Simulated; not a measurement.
# LiNiSn, a composed functional: a self-consistent calculation at fixed positions

Program: an electronic-structure code (development build), plane waves with its own PAW datasets. The cell is a known structure type with other elements put in, then strained and with its atoms displaced. It was generated, and needn't be a real material.

## Input

Lengths are in Å, energies in eV and positions fractional. Keys for the starting density, mixing and convergence are left out.

```yaml
crystal:
  lattice:
    - [-0.004617, 2.944897, 2.942879]
    - [2.942271, -0.003752, 2.942015]
    - [2.941633, 2.943395, -0.003115]
  atoms:
    - { symbol: Li, position: [0.916692, 0.030063, 0.05834], spin: 0.0 }
    - { symbol: Ni, position: [0.463244, 0.471828, 0.475905], spin: 2.0 }
    - { symbol: Sn, position: [0.22036, 0.333746, 0.162813], spin: 0.0 }
kpoints:
  mp_grid: { grid: [3, 3, 3], shift: [0, 0, 0] }
magnetization:
  spin_polarized: true
scf:
  occupations: { method: fermi_dirac }
hamiltonian:
  pseudopotentials: { kind: paw }
  xc:
    exchange: hjs_pbesol
    correlation: pbesol
    exx: { coeff: 0.316, omega: 0.212 }
basis:
  ecutwfc: 420
```

## Result

The hybrid ran on the mesh above. Its free energy and density were then corrected to a 5×5×5 mesh, by adding the change that a PBEsol run showed between the two meshes.

- Free energy: -11998.6092 eV per cell, -3999.5364 eV per atom (its zero depends on the PAW datasets)
- Valence electrons: 35
- k-points at the start of the run: 14
- Spin: collinear, with every site's spin moment under 0.01 μB

Electrons near each atom are the smooth valence density's integral over a sphere (radii in Å: Li 1.40, Ni 1.38, Sn 1.40). The spheres may overlap, only waves up to 11 Å⁻¹ are summed, and the values aren't ionic charges.

| Atom | Electrons |
|---|---|
| Li 1 | 3.14 |
| Ni 2 | 17.77 |
| Sn 3 | 12.47 |

Long-wave Fourier components of the smooth valence density, as its integral over the cell times exp(-iG·r), in electrons:

| h k l | d, Å | Re | Im |
|---|---|---|---|
| 1 0 0 | 3.403 | -10.7 | -11.1 |
| 0 1 0 | 3.402 | -16.8 | -10.7 |
| 0 0 1 | 3.401 | -7.76 | -10.5 |
| 1 1 1 | 3.396 | -12.1 | 0.95 |
| 1 0 1 | 2.946 | 8.44 | -0.03 |
| 0 1 1 | 2.944 | 6.35 | 3.24 |
| 1 1 0 | 2.944 | 6.61 | 8.68 |
| 1 -1 0 | 2.084 | 16.2 | 5.18 |
| 0 1 -1 | 2.083 | 15.1 | -4.32 |
| 1 0 -1 | 2.083 | 16.9 | 0.10 |
| 2 1 1 | 2.082 | 14.0 | 10.5 |
| 1 1 2 | 2.081 | 13.6 | 10.2 |
| 1 2 1 | 2.080 | 14.7 | 5.26 |
| 1 -1 1 | 1.777 | -3.80 | -2.75 |

This state isn't known to be the ground state.
